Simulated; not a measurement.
# Pd2Li2F6, r2SCAN: a self-consistent calculation at fixed positions

Program: an electronic-structure code (development build), plane waves with its own PAW datasets. The cell is a known structure type with other elements put in, at an estimated volume. It was generated, and needn't be a real material.

## Input

Lengths are in Å, energies in eV and positions fractional. Keys for the starting density, mixing and convergence are left out.

```yaml
crystal:
  lattice:
    - [2.65427244, 4.59733106, 0.0]
    - [-2.65427244, 4.59733106, 0.0]
    - [0.0, 0.0, 4.44790705]
  atoms:
    - { symbol: Pd, position: [0.0, 0.0, 0.0] }
    - { symbol: Pd, position: [0.0, 0.0, 0.5] }
    - { symbol: Li, position: [0.3333, 0.3334, 0.75] }
    - { symbol: Li, position: [0.6666, 0.6667, 0.25] }
    - { symbol: F, position: [0.8569, 0.8569, 0.25] }
    - { symbol: F, position: [0.1431, 0.7138, 0.75] }
    - { symbol: F, position: [0.2862, 0.8569, 0.25] }
    - { symbol: F, position: [0.1431, 0.1431, 0.75] }
    - { symbol: F, position: [0.8569, 0.2862, 0.25] }
    - { symbol: F, position: [0.7138, 0.1431, 0.75] }
kpoints:
  mp_grid: { grid: [4, 4, 4], shift: [0.0, 0.0, 0.0] }
magnetization:
  spin_polarized: false
scf:
  occupations: { method: fermi_dirac }
  lower_state_search: "off"
hamiltonian:
  pseudopotentials: { kind: paw }
  xc: r2scan
basis:
  ecutwfc: 500
```

## Result

- Free energy: -19212.7476 eV per cell, -1921.2748 eV per atom (its zero depends on the PAW datasets)
- Energy extrapolated to zero smearing: -19212.6111 eV per cell
- Valence electrons: 84
- k-points at the start of the run: 21
- Spin: not polarised

Electrons near each atom are the smooth valence density's integral over a sphere (radii in Å: Pd 1.40, Li 1.40, F 0.96). The spheres may overlap, only waves up to 11 Å⁻¹ are summed, and the values aren't ionic charges.

| Atom | Electrons |
|---|---|
| Pd 1 | 21.95 |
| Pd 2 | 21.95 |
| Li 3 | 4.55 |
| Li 4 | 4.55 |
| F 5 | 7.18 |
| F 6 | 7.18 |
| F 7 | 7.18 |
| F 8 | 7.18 |
| F 9 | 7.18 |
| F 10 | 7.18 |

Long-wave Fourier components of the smooth valence density, as its integral over the cell times exp(-iG·r), in electrons:

| h k l | d, Å | Re | Im |
|---|---|---|---|
| 0 1 0 | 4.597 | 39.7 | 0.00 |
| 1 0 0 | 4.597 | 39.7 | 0.00 |
| 1 1 0 | 4.597 | 39.7 | 0.00 |
| 0 1 1 | 3.197 | 10.0 | 0.00 |
| 0 1 -1 | 3.197 | -10.0 | 0.00 |
| 1 0 1 | 3.197 | 10.0 | 0.00 |
| 1 0 -1 | 3.197 | -10.0 | 0.00 |
| 1 1 1 | 3.197 | -10.0 | 0.00 |
| 1 1 -1 | 3.197 | 10.0 | 0.00 |
| 1 -1 0 | 2.654 | 16.2 | 0.00 |
| 1 2 0 | 2.654 | 16.2 | 0.00 |
| 2 1 0 | 2.654 | 16.2 | 0.00 |
| 0 2 0 | 2.299 | 4.08 | 0.00 |
| 2 0 0 | 2.299 | 4.08 | 0.00 |

This state isn't known to be the ground state.
